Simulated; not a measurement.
# S8Re4, a composed functional: a self-consistent calculation at fixed positions

Program: an electronic-structure code (development build), plane waves with its own PAW datasets. The cell is a known structure type with other elements put in, at an estimated volume. It was generated, and needn't be a real material.

## Input

Lengths are in Å, energies in eV and positions fractional. Keys for the starting density, mixing and convergence are left out.

```yaml
crystal:
  lattice:
    - [6.336618, 0.0, 0.0]
    - [-1.603267, 6.012845, 0.0]
    - [-0.201019, -3.222395, 5.444064]
  atoms:
    - { symbol: S, position: [0.7089, 0.4893, 0.1221] }
    - { symbol: S, position: [0.2911, 0.5107, 0.8779] }
    - { symbol: S, position: [0.2228, 0.4875, 0.36] }
    - { symbol: S, position: [0.7772, 0.5125, 0.64] }
    - { symbol: Re, position: [0.4937, 0.3038, 0.302] }
    - { symbol: Re, position: [0.5063, 0.6962, 0.698] }
    - { symbol: S, position: [0.222, 0.983, 0.362] }
    - { symbol: S, position: [0.778, 0.017, 0.638] }
    - { symbol: Re, position: [0.4943, 0.7474, 0.3027] }
    - { symbol: Re, position: [0.5057, 0.2526, 0.6973] }
    - { symbol: S, position: [0.7089, 0.9893, 0.1221] }
    - { symbol: S, position: [0.2911, 0.0107, 0.8779] }
kpoints:
  mp_grid: { grid: [3, 4, 4], shift: [0.0, 0.0, 0.5] }
magnetization:
  spin_polarized: false
scf:
  occupations: { method: gaussian, width: 0.0256 }
  lower_state_search: "off"
hamiltonian:
  pseudopotentials: { kind: paw }
  xc: { exchange: r2scan, correlation: pbe }
basis:
  ecutwfc: 500
```

## Result

- Free energy: -50768.7414 eV per cell, -4230.7284 eV per atom (its zero depends on the PAW datasets)
- Energy extrapolated to zero smearing: -50768.7414 eV per cell
- Valence electrons: 108
- k-points at the start of the run: 24
- Spin: not polarised

Electrons near each atom are the smooth valence density's integral over a sphere (radii in Å: S 1.32, Re 1.40). The spheres may overlap, only waves up to 11 Å⁻¹ are summed, and the values aren't ionic charges.

| Atom | Electrons |
|---|---|
| S 1 | 5.77 |
| S 2 | 5.77 |
| S 3 | 5.87 |
| S 4 | 5.87 |
| Re 5 | 14.33 |
| Re 6 | 14.33 |
| S 7 | 5.53 |
| S 8 | 5.53 |
| Re 9 | 14.23 |
| Re 10 | 14.23 |
| S 11 | 5.50 |
| S 12 | 5.50 |

Long-wave Fourier components of the smooth valence density, as its integral over the cell times exp(-iG·r), in electrons:

| h k l | d, Å | Re | Im |
|---|---|---|---|
| 1 0 0 | 6.017 | -52.2 | 0.00 |
| 0 0 1 | 5.444 | -14.3 | 0.00 |
| 0 1 -1 | 5.351 | 1.27 | 0.00 |
| 0 1 0 | 5.174 | -8.31 | 0.00 |
| 1 -1 0 | 4.718 | 7.94 | 0.00 |
| 1 0 -1 | 4.469 | 12.5 | 0.00 |
| 1 -1 1 | 4.312 | -0.86 | 0.00 |
| 1 1 -1 | 3.745 | -1.76 | 0.00 |
| 1 0 1 | 3.710 | 6.49 | 0.00 |
| 1 1 0 | 3.430 | 6.77 | 0.00 |
| 0 1 -2 | 3.163 | 5.83 | 0.00 |
| 1 -1 -1 | 3.108 | -3.10 | 0.00 |
| 0 1 1 | 3.054 | 2.99 | 0.00 |
| 2 -1 0 | 3.047 | -5.98 | 0.00 |

This state isn't known to be the ground state.
